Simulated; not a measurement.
# BaTiO3, r2SCAN50: a self-consistent calculation at fixed positions

Program: an electronic-structure code (development build), plane waves with its own PAW datasets. The cell matches entry 5910149 of the Crystallography Open Database, at 1.036 times its volume per atom.

## Input

Lengths are in Å, energies in eV and positions fractional. Keys for the starting density, mixing and convergence are left out.

```yaml
crystal:
  lattice:
    - [4.01736555, 0.0, 0.0]
    - [0.0, 4.01736555, 0.0]
    - [0.0, 0.0, 4.01736555]
  atoms:
    - { symbol: Ba, position: [0.0, 0.0, 0.0] }
    - { symbol: Ti, position: [0.5, 0.5, 0.5], spin: 1.0 }
    - { symbol: O, position: [0.5, 0.5, 0.0] }
    - { symbol: O, position: [0.0, 0.5, 0.5] }
    - { symbol: O, position: [0.5, 0.0, 0.5] }
kpoints:
  mp_grid: { grid: [3, 3, 3], shift: [0, 0, 0] }
magnetization:
  spin_polarized: true
scf:
  occupations: { method: fermi_dirac }
hamiltonian:
  pseudopotentials: { kind: paw }
  xc: r2scan50
basis:
  ecutwfc: 500
```

## Result

The hybrid ran on the mesh above. Its free energy and density were then corrected to a 5×5×5 mesh, by adding the change that an r2SCAN run showed between the two meshes.

- Free energy: -10179.3012 eV per cell, -2035.8602 eV per atom (its zero depends on the PAW datasets)
- Valence electrons: 40
- k-points at the start of the run: 4
- Spin: collinear, with every site's spin moment under 0.01 μB

Electrons near each atom are the smooth valence density's integral over a sphere (radii in Å: Ba 1.40, Ti 1.40, O 0.95). The spheres may overlap, only waves up to 11 Å⁻¹ are summed, and the values aren't ionic charges.

| Atom | Electrons |
|---|---|
| Ba 1 | 7.40 |
| Ti 2 | 11.38 |
| O 3 | 5.79 |
| O 4 | 5.79 |
| O 5 | 5.79 |

Long-wave Fourier components of the smooth valence density, as its integral over the cell times exp(-iG·r), in electrons:

| h k l | d, Å | Re | Im |
|---|---|---|---|
| 0 0 1 | 4.017 | -8.42 | 0.00 |
| 0 1 0 | 4.017 | -8.42 | 0.00 |
| 1 0 0 | 4.017 | -8.42 | 0.00 |
| 0 1 1 | 2.841 | 5.30 | 0.00 |
| 0 1 -1 | 2.841 | 5.30 | 0.00 |
| 1 0 1 | 2.841 | 5.30 | 0.00 |
| 1 0 -1 | 2.841 | 5.30 | 0.00 |
| 1 1 0 | 2.841 | 5.30 | 0.00 |
| 1 -1 0 | 2.841 | 5.30 | 0.00 |
| 1 1 1 | 2.319 | 7.34 | 0.00 |
| 1 1 -1 | 2.319 | 7.34 | 0.00 |
| 1 -1 1 | 2.319 | 7.34 | 0.00 |
| 1 -1 -1 | 2.319 | 7.34 | 0.00 |
| 0 0 2 | 2.009 | 14.9 | 0.00 |

This state isn't known to be the ground state. A hybrid can settle in a wrong state on a partly filled d or f shell, so these values are doubtful.
